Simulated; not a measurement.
# P8S5, PBE: a self-consistent calculation at fixed positions

Program: an electronic-structure code (development build), plane waves with its own PAW datasets. The cell is a crystal's, with a point defect. It was generated, and needn't be a real material.

## Input

Lengths are in Å, energies in eV and positions fractional. Keys for the starting density, mixing and convergence are left out.

```yaml
crystal:
  lattice:
    - [-3.776805, 4.047025, 3.937881]
    - [4.066954, -4.164119, 4.345124]
    - [3.813974, 4.201288, -4.054976]
  atoms:
    - { symbol: P, position: [0.160786, 0.158316, 0.174747] }
    - { symbol: P, position: [0.836257, 0.504626, 0.025332] }
    - { symbol: P, position: [0.482299, 0.991394, 0.348674] }
    - { symbol: P, position: [0.002746, 0.816986, 0.486904] }
    - { symbol: P, position: [0.353266, 0.504557, 0.008236] }
    - { symbol: P, position: [0.663562, 0.676942, 0.662415] }
    - { symbol: P, position: [0.993033, 0.333849, 0.499353] }
    - { symbol: P, position: [0.518364, 0.006354, 0.828693] }
    - { symbol: S, position: [0.378862, 0.246136, 0.632337] }
    - { symbol: S, position: [0.764148, 0.883698, 0.127477] }
    - { symbol: S, position: [0.130745, 0.761153, 0.868738] }
    - { symbol: S, position: [0.615355, 0.370897, 0.255751] }
    - { symbol: S, position: [0.860171, 0.12272, 0.75005] }
kpoints:
  mp_grid: { grid: [3, 3, 3], shift: [0.0, 0.5, 0.5] }
magnetization:
  spin_polarized: false
scf:
  occupations: { method: fermi_dirac }
  lower_state_search: "off"
hamiltonian:
  pseudopotentials: { kind: paw }
  xc: pbe
basis:
  ecutwfc: 420
```

## Result

- Free energy: -10543.1432 eV per cell, -811.0110 eV per atom (its zero depends on the PAW datasets)
- Energy extrapolated to zero smearing: -10542.9960 eV per cell
- Valence electrons: 70
- k-points at the start of the run: 14
- Spin: not polarised

Electrons near each atom are the smooth valence density's integral over a sphere (radii in Å: P 1.39, S 1.32). The spheres may overlap, only waves up to 11 Å⁻¹ are summed, and the values aren't ionic charges.

| Atom | Electrons |
|---|---|
| P 1 | 3.93 |
| P 2 | 3.90 |
| P 3 | 3.91 |
| P 4 | 3.89 |
| P 5 | 3.87 |
| P 6 | 3.90 |
| P 7 | 3.88 |
| P 8 | 3.97 |
| S 9 | 5.04 |
| S 10 | 5.03 |
| S 11 | 5.00 |
| S 12 | 5.02 |
| S 13 | 5.04 |

Long-wave Fourier components of the smooth valence density, as its integral over the cell times exp(-iG·r), in electrons:

| h k l | d, Å | Re | Im |
|---|---|---|---|
| 0 1 -1 | 5.923 | -0.05 | 3.30 |
| 0 1 0 | 5.914 | 4.16 | -2.91 |
| 1 0 0 | 5.755 | -0.52 | 5.09 |
| 0 0 1 | 5.722 | 2.44 | 2.57 |
| 1 -1 0 | 5.661 | 2.94 | -3.85 |
| 1 0 -1 | 5.503 | -2.43 | -1.48 |
| 1 1 -1 | 4.132 | 5.66 | 0.81 |
| 1 -1 1 | 4.123 | -3.32 | -0.61 |
| 1 -1 -1 | 3.933 | 1.74 | 4.49 |
| 0 2 -1 | 3.458 | -1.29 | 3.59 |
| 1 1 0 | 3.403 | -1.58 | 3.38 |
| 1 -2 1 | 3.402 | 2.67 | -3.22 |
| 1 0 1 | 3.362 | 1.80 | 2.05 |
| 1 -2 0 | 3.345 | -3.40 | 4.68 |

This state isn't known to be the ground state.
